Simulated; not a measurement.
# Sn2Y2Au2, r2SCAN: a self-consistent calculation at fixed positions

Program: an electronic-structure code (development build), plane waves with its own PAW datasets. The cell is a slab in vacuum. It was generated, and needn't be a real material.

## Input

Lengths are in Å, energies in eV and positions fractional. Keys for the starting density, mixing and convergence are left out.

```yaml
crystal:
  lattice:
    - [4.521638, 0.0, 0.0]
    - [2.312759, -8.148779, 0.0]
    - [0.0, 0.0, 13.744113]
  atoms:
    - { symbol: Sn, position: [0.626923, 0.461659, 0.023429] }
    - { symbol: Sn, position: [0.953473, 0.750733, 0.245246] }
    - { symbol: "Y", position: [0.808646, 0.117467, 0.138015] }
    - { symbol: "Y", position: [0.974421, 0.733263, 0.010277] }
    - { symbol: Au, position: [0.404266, 0.89139, 0.184262] }
    - { symbol: Au, position: [0.137192, 0.43742, 0.14234] }
kpoints:
  mp_grid: { grid: [4, 3, 1], shift: [0.5, 0.0, 0.0] }
magnetization:
  spin_polarized: false
scf:
  occupations: { method: fermi_dirac }
  lower_state_search: "off"
hamiltonian:
  pseudopotentials: { kind: paw }
  xc: r2scan
basis:
  ecutwfc: 500
```

## Result

- Free energy: -46122.0845 eV per cell, -7687.0141 eV per atom (its zero depends on the PAW datasets)
- Energy extrapolated to zero smearing: -46121.9537 eV per cell
- Valence electrons: 88
- k-points at the start of the run: 6
- Spin: not polarised

Electrons near each atom are the smooth valence density's integral over a sphere (radii in Å: Sn 1.40, Y 1.40, Au 1.40). The spheres may overlap, only waves up to 11 Å⁻¹ are summed, and the values aren't ionic charges.

| Atom | Electrons |
|---|---|
| Sn 1 | 12.25 |
| Sn 2 | 12.24 |
| Y 3 | 8.68 |
| Y 4 | 8.74 |
| Au 5 | 17.93 |
| Au 6 | 17.82 |

Long-wave Fourier components of the smooth valence density, as its integral over the cell times exp(-iG·r), in electrons:

| h k l | d, Å | Re | Im |
|---|---|---|---|
| 0 0 1 | 13.744 | 50.0 | -55.7 |
| 0 1 0 | 8.149 | -9.02 | 17.2 |
| 0 1 1 | 7.009 | -0.30 | -0.60 |
| 0 1 -1 | 7.009 | -26.2 | 5.93 |
| 0 0 2 | 6.872 | -8.19 | -44.2 |
| 0 1 2 | 5.253 | -20.6 | -8.04 |
| 0 1 -2 | 5.253 | -15.1 | -13.4 |
| 0 0 3 | 4.581 | -18.4 | -1.36 |
| 1 1 0 | 4.364 | -7.16 | 6.84 |
| 1 0 0 | 4.350 | 9.58 | -1.58 |
| 1 1 1 | 4.160 | 5.11 | 13.1 |
| 1 1 -1 | 4.160 | -3.27 | -9.05 |
| 1 0 1 | 4.147 | -4.57 | -5.20 |
| 1 0 -1 | 4.147 | 9.96 | 9.87 |

This state isn't known to be the ground state.
